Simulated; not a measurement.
# Hg6Si2O7, a composed functional: a self-consistent calculation at fixed positions

Program: an electronic-structure code (development build), plane waves with its own PAW datasets. The cell is strained, with displaced atoms. It was generated, and needn't be a real material.

## Input

Lengths are in Å, energies in eV and positions fractional. Keys for the starting density, mixing and convergence are left out.

```yaml
crystal:
  lattice:
    - [5.747846, 4.057998, 0.029839]
    - [5.737913, -4.042792, -0.041884]
    - [2.172969, -0.049118, -5.960971]
  atoms:
    - { symbol: Hg, position: [0.097732, 0.140568, 0.937241] }
    - { symbol: Hg, position: [0.896714, 0.858462, 0.042829] }
    - { symbol: Hg, position: [0.332203, 0.88012, 0.437203] }
    - { symbol: Hg, position: [0.120001, 0.619828, 0.59354] }
    - { symbol: Hg, position: [0.658887, 0.10208, 0.578331] }
    - { symbol: Hg, position: [0.873201, 0.325667, 0.446193] }
    - { symbol: Si, position: [0.629793, 0.628654, 0.951873] }
    - { symbol: Si, position: [0.355962, 0.327527, 0.126084] }
    - { symbol: O, position: [0.308356, 0.284744, 0.864379] }
    - { symbol: O, position: [0.673254, 0.709888, 0.094102] }
    - { symbol: O, position: [0.474588, 0.136075, 0.29943] }
    - { symbol: O, position: [0.833369, 0.524577, 0.753575] }
    - { symbol: O, position: [0.488814, 0.853349, 0.740383] }
    - { symbol: O, position: [0.167388, 0.470929, 0.280281] }
    - { symbol: O, position: [0.473073, 0.476652, 0.989113] }
kpoints:
  mp_grid: { grid: [3, 3, 3], shift: [0.0, 0.5, 0.5] }
magnetization:
  spin_polarized: false
scf:
  occupations: { method: gaussian, width: 0.0901 }
  lower_state_search: "off"
hamiltonian:
  pseudopotentials: { kind: paw }
  xc: { exchange: r2scan, correlation: pbesol }
basis:
  ecutwfc: 500
```

## Result

- Free energy: -88321.0065 eV per cell, -5888.0671 eV per atom (its zero depends on the PAW datasets)
- Energy extrapolated to zero smearing: -88321.0065 eV per cell
- Valence electrons: 170
- k-points at the start of the run: 14
- Spin: not polarised

Electrons near each atom are the smooth valence density's integral over a sphere (radii in Å: Hg 1.40, Si 1.40, O 0.95). The spheres may overlap, only waves up to 11 Å⁻¹ are summed, and the values aren't ionic charges.

| Atom | Electrons |
|---|---|
| Hg 1 | 18.71 |
| Hg 2 | 18.58 |
| Hg 3 | 18.56 |
| Hg 4 | 18.54 |
| Hg 5 | 18.63 |
| Hg 6 | 18.60 |
| Si 7 | 7.23 |
| Si 8 | 7.17 |
| O 9 | 5.71 |
| O 10 | 6.11 |
| O 11 | 5.83 |
| O 12 | 5.72 |
| O 13 | 5.62 |
| O 14 | 5.77 |
| O 15 | 6.08 |

Long-wave Fourier components of the smooth valence density, as the integral over the cell of the density times exp(-iG·r), in electrons:

| h k l | d, Å | Re | Im |
|---|---|---|---|
| 1 0 0 | 6.503 | 16.0 | -2.26 |
| 0 1 0 | 6.451 | 13.0 | -3.20 |
| 0 0 1 | 5.958 | -14.0 | 8.36 |
| 1 1 0 | 5.393 | -7.42 | 1.04 |
| 0 1 1 | 4.952 | 5.25 | 2.96 |
| 1 1 1 | 4.929 | -10.3 | -1.77 |
| 1 0 1 | 4.888 | 9.18 | 4.70 |
| 1 -1 0 | 4.050 | -20.1 | 5.51 |
| 1 0 -1 | 4.023 | 9.76 | -1.49 |
| 0 1 -1 | 3.965 | 2.73 | 6.03 |
| 1 1 -1 | 3.452 | -2.84 | 2.23 |
| 1 -1 -1 | 3.377 | 89.2 | -0.68 |
| 1 2 1 | 3.361 | -11.5 | 1.80 |
| 2 1 1 | 3.355 | -4.77 | -5.09 |

This state isn't known to be the ground state.
